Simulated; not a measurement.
# As2Yb2Na2, a composed functional: a self-consistent calculation at fixed positions

Program: an electronic-structure code (development build), plane waves with its own PAW datasets. The cell is a known structure type with other elements put in, at an estimated volume. It was generated, and needn't be a real material.

## Input

Lengths are in Å, energies in eV and positions fractional. Keys for the starting density, mixing and convergence are left out.

```yaml
crystal:
  lattice:
    - [4.38457083, 0.0, 0.0]
    - [0.0, 4.38457083, 0.0]
    - [0.0, 0.0, 7.27331213]
  atoms:
    - { symbol: As, position: [0.0, 0.5, 0.7783] }
    - { symbol: As, position: [0.5, 0.0, 0.2217] }
    - { symbol: Yb, position: [0.0, 0.5, 0.353] }
    - { symbol: Yb, position: [0.5, 0.0, 0.647] }
    - { symbol: Na, position: [0.0, 0.0, 0.0] }
    - { symbol: Na, position: [0.5, 0.5, 0.0] }
kpoints:
  mp_grid: { grid: [4, 4, 3], shift: [0.0, 0.0, 0.5] }
magnetization:
  spin_polarized: false
scf:
  occupations: { method: fermi_dirac }
  lower_state_search: "off"
hamiltonian:
  pseudopotentials: { kind: paw }
  xc: { exchange: pbe, correlation: lda }
basis:
  ecutwfc: 420
```

## Result

- Free energy: -40539.9007 eV per cell, -6756.6501 eV per atom (its zero depends on the PAW datasets)
- Energy extrapolated to zero smearing: -40539.8622 eV per cell
- Valence electrons: 96
- k-points at the start of the run: 12
- Spin: not polarised

Electrons near each atom are the smooth valence density's integral over a sphere (radii in Å: As 1.40, Yb 1.40, Na 1.40). The spheres may overlap, only waves up to 11 Å⁻¹ are summed, and the values aren't ionic charges.

| Atom | Electrons |
|---|---|
| As 1 | 14.22 |
| As 2 | 14.22 |
| Yb 3 | 22.05 |
| Yb 4 | 22.05 |
| Na 5 | 8.56 |
| Na 6 | 8.56 |

Long-wave Fourier components of the smooth valence density, as its integral over the cell times exp(-iG·r), in electrons:

| h k l | d, Å | Re | Im |
|---|---|---|---|
| 0 0 1 | 7.273 | -4.97 | 0.00 |
| 0 1 1 | 3.755 | 0.00 | 6.49 |
| 0 1 -1 | 3.755 | 0.00 | -6.49 |
| 1 0 1 | 3.755 | 0.00 | -6.49 |
| 1 0 -1 | 3.755 | 0.00 | 6.49 |
| 0 0 2 | 3.637 | -17.2 | 0.00 |
| 1 1 0 | 3.100 | -40.9 | 0.00 |
| 1 -1 0 | 3.100 | -40.9 | 0.00 |
| 1 1 1 | 2.852 | 29.0 | 0.00 |
| 1 1 -1 | 2.852 | 29.0 | 0.00 |
| 1 -1 1 | 2.852 | 29.0 | 0.00 |
| 1 -1 -1 | 2.852 | 29.0 | 0.00 |
| 0 1 2 | 2.799 | 0.00 | -37.3 |
| 0 1 -2 | 2.799 | 0.00 | 37.3 |

This state isn't known to be the ground state.
